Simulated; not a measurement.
# Lu2Te2O2, a composed functional: a self-consistent calculation at fixed positions

Program: an electronic-structure code (development build), plane waves with its own PAW datasets. The cell is a known structure type with other elements put in, at an estimated volume, with no exact symmetry. It was generated, and needn't be a real material.

## Input

Lengths are in Å, energies in eV and positions fractional. Keys for the starting density, mixing and convergence are left out.

```yaml
crystal:
  lattice:
    - [3.84509704, 0.04201631, -0.07338796]
    - [0.04201631, 3.96499105, 0.04677681]
    - [-0.13419632, 0.08553714, 7.29217716]
  atoms:
    - { symbol: Lu, position: [0.214534, 0.249959, 0.178416] }
    - { symbol: Lu, position: [0.728364, 0.75316, 0.820128] }
    - { symbol: Te, position: [0.264862, 0.259209, 0.648672] }
    - { symbol: Te, position: [0.7553, 0.739194, 0.373445] }
    - { symbol: O, position: [0.768309, 0.239875, 0.015296] }
    - { symbol: O, position: [0.248878, 0.800168, 0.015099] }
kpoints:
  mp_grid: { grid: [5, 5, 3], shift: [0.5, 0.0, 0.0] }
magnetization:
  spin_polarized: false
scf:
  occupations: { method: fermi_dirac }
  lower_state_search: "off"
hamiltonian:
  pseudopotentials: { kind: paw }
  xc: { exchange: b88, correlation: vwn5 }
basis:
  ecutwfc: 420
```

## Result

- Free energy: -44983.0548 eV per cell, -7497.1758 eV per atom (its zero depends on the PAW datasets)
- Energy extrapolated to zero smearing: -44982.9986 eV per cell
- Valence electrons: 94
- k-points at the start of the run: 38
- Spin: not polarised

Electrons near each atom are the smooth valence density's integral over a sphere (radii in Å: Lu 1.40, Te 1.40, O 0.95). The spheres may overlap, only waves up to 11 Å⁻¹ are summed, and the values aren't ionic charges.

| Atom | Electrons |
|---|---|
| Lu 1 | 23.09 |
| Lu 2 | 22.88 |
| Te 3 | 14.28 |
| Te 4 | 14.24 |
| O 5 | 5.72 |
| O 6 | 5.69 |

Long-wave Fourier components of the smooth valence density, as its integral over the cell times exp(-iG·r), in electrons:

| h k l | d, Å | Re | Im |
|---|---|---|---|
| 0 0 1 | 7.287 | 12.8 | 0.27 |
| 0 1 0 | 3.963 | 0.88 | -0.27 |
| 1 0 0 | 3.842 | 1.60 | 0.31 |
| 0 0 2 | 3.643 | -17.4 | -1.72 |
| 0 1 1 | 3.518 | -14.7 | -1.34 |
| 1 0 -1 | 3.453 | 18.5 | 5.87 |
| 0 1 -1 | 3.447 | 20.3 | -1.69 |
| 1 0 1 | 3.347 | -15.1 | -8.16 |
| 1 1 0 | 2.790 | -41.4 | -6.09 |
| 1 -1 0 | 2.729 | 40.7 | 4.34 |
| 0 1 2 | 2.715 | -40.4 | 1.79 |
| 1 0 -2 | 2.695 | 41.2 | 5.47 |
| 0 1 -2 | 2.651 | 42.8 | 2.09 |
| 1 1 -1 | 2.615 | 8.17 | -2.56 |

This state isn't known to be the ground state.
